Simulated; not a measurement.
# Mg2Ni2Ge2, r2SCAN: a self-consistent calculation at fixed positions

Program: an electronic-structure code (development build), plane waves with its own PAW datasets. The cell is a known structure type with other elements put in, then strained and with its atoms displaced. It was generated, and needn't be a real material.

## Input

Lengths are in Å, energies in eV and positions fractional. Keys for the starting density, mixing and convergence are left out.

```yaml
crystal:
  lattice:
    - [3.899612, 0.114656, 0.083887]
    - [0.114656, 3.817338, 0.065327]
    - [0.138647, 0.107971, 6.212726]
  atoms:
    - { symbol: Mg, position: [0.99484, 0.503823, 0.164598] }
    - { symbol: Mg, position: [0.513511, 0.995808, 0.836464] }
    - { symbol: Ni, position: [0.008034, 0.001821, 0.998983] }
    - { symbol: Ni, position: [0.496085, 0.511154, 0.998045] }
    - { symbol: Ge, position: [0.00485, 0.500372, 0.740631] }
    - { symbol: Ge, position: [0.485393, 0.992816, 0.255993] }
kpoints:
  mp_grid: { grid: [5, 5, 3], shift: [0.0, 0.5, 0.5] }
magnetization:
  spin_polarized: false
scf:
  occupations: { method: cold, width: 0.1247 }
  lower_state_search: "off"
hamiltonian:
  pseudopotentials: { kind: paw }
  xc: r2scan
basis:
  ecutwfc: 500
```

## Result

- Free energy: -24146.3163 eV per cell, -4024.3860 eV per atom (its zero depends on the PAW datasets)
- Energy extrapolated to zero smearing: -24146.3178 eV per cell
- Valence electrons: 84
- k-points at the start of the run: 38
- Spin: not polarised

Electrons near each atom are the smooth valence density's integral over a sphere (radii in Å: Mg 1.40, Ni 1.38, Ge 1.40). The spheres may overlap, only waves up to 11 Å⁻¹ are summed, and the values aren't ionic charges.

| Atom | Electrons |
|---|---|
| Mg 1 | 9.97 |
| Mg 2 | 10.04 |
| Ni 3 | 18.40 |
| Ni 4 | 18.40 |
| Ge 5 | 13.07 |
| Ge 6 | 13.08 |

Long-wave Fourier components of the smooth valence density, as its integral over the cell times exp(-iG·r), in electrons:

| h k l | d, Å | Re | Im |
|---|---|---|---|
| 0 0 1 | 6.206 | 41.6 | 0.27 |
| 1 0 0 | 3.892 | 0.05 | -1.57 |
| 0 1 0 | 3.811 | 0.03 | 1.83 |
| 1 0 1 | 3.362 | -1.22 | 7.13 |
| 0 1 1 | 3.296 | 0.70 | -6.78 |
| 1 0 -1 | 3.236 | 0.68 | -8.09 |
| 0 1 -1 | 3.201 | -0.11 | 8.65 |
| 0 0 2 | 3.103 | 1.61 | 0.15 |
| 1 1 0 | 2.806 | -5.74 | -2.05 |
| 1 -1 0 | 2.647 | -5.53 | 0.92 |
| 1 1 1 | 2.611 | 17.5 | -0.97 |
| 1 1 -1 | 2.506 | 20.6 | -1.35 |
| 1 0 2 | 2.478 | -0.36 | -13.6 |
| 0 1 2 | 2.446 | 0.03 | 13.2 |

This state isn't known to be the ground state.
